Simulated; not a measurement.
# Li2S2Rb2, r2SCAN: a self-consistent calculation at fixed positions

Program: an electronic-structure code (development build), plane waves with its own PAW datasets. The cell is disordered. It was generated, and needn't be a real material.

## Input

Lengths are in Å, energies in eV and positions fractional. Keys for the starting density, mixing and convergence are left out.

```yaml
crystal:
  lattice:
    - [5.575567, -1.045237, 0.863638]
    - [0.516131, 6.012348, -0.124596]
    - [-0.246647, -0.641032, 4.776805]
  atoms:
    - { symbol: Li, position: [0.812958, 0.862706, 0.646467] }
    - { symbol: Li, position: [0.538841, 0.660294, 0.273432] }
    - { symbol: S, position: [0.105438, 0.640119, 0.334005] }
    - { symbol: S, position: [0.78457, 0.013761, 0.184581] }
    - { symbol: Rb, position: [0.297379, 0.969271, 0.925889] }
    - { symbol: Rb, position: [0.891261, 0.389467, 0.81512] }
kpoints:
  mp_grid: { grid: [3, 3, 4], shift: [0.0, 0.5, 0.0] }
magnetization:
  spin_polarized: false
scf:
  occupations: { method: gaussian, width: 0.2018 }
  lower_state_search: "off"
hamiltonian:
  pseudopotentials: { kind: paw }
  xc: r2scan
basis:
  ecutwfc: 500
```

## Result

- Free energy: -8783.3088 eV per cell, -1463.8848 eV per atom (its zero depends on the PAW datasets)
- Energy extrapolated to zero smearing: -8783.3088 eV per cell
- Valence electrons: 36
- k-points at the start of the run: 19
- Spin: not polarised

Electrons near each atom are the smooth valence density's integral over a sphere (radii in Å: Li 1.40, S 1.32, Rb 1.40). The spheres may overlap, only waves up to 11 Å⁻¹ are summed, and the values aren't ionic charges.

| Atom | Electrons |
|---|---|
| Li 1 | 2.67 |
| Li 2 | 2.58 |
| S 3 | 5.32 |
| S 4 | 5.31 |
| Rb 5 | 7.52 |
| Rb 6 | 7.52 |

Long-wave Fourier components of the smooth valence density, as the integral over the cell of the density times exp(-iG·r), in electrons:

| h k l | d, Å | Re | Im |
|---|---|---|---|
| 0 1 0 | 5.940 | 3.72 | 4.31 |
| 1 0 0 | 5.674 | 7.15 | 2.29 |
| 0 0 1 | 4.737 | 5.92 | -0.23 |
| 1 -1 0 | 4.286 | -8.95 | 0.37 |
| 0 1 -1 | 4.000 | -0.11 | -2.61 |
| 1 1 0 | 3.941 | -0.93 | -3.16 |
| 1 0 1 | 3.850 | -1.60 | 0.73 |
| 1 -1 1 | 3.526 | 1.87 | -5.79 |
| 0 1 1 | 3.465 | 9.60 | -3.46 |
| 1 0 -1 | 3.455 | -0.54 | -4.07 |
| 1 1 -1 | 3.062 | -7.55 | -3.77 |
| 1 1 1 | 2.999 | 7.26 | -9.16 |
| 0 2 0 | 2.970 | 5.58 | 2.84 |
| 1 -1 -1 | 2.917 | -7.39 | 0.36 |

This state isn't known to be the ground state.
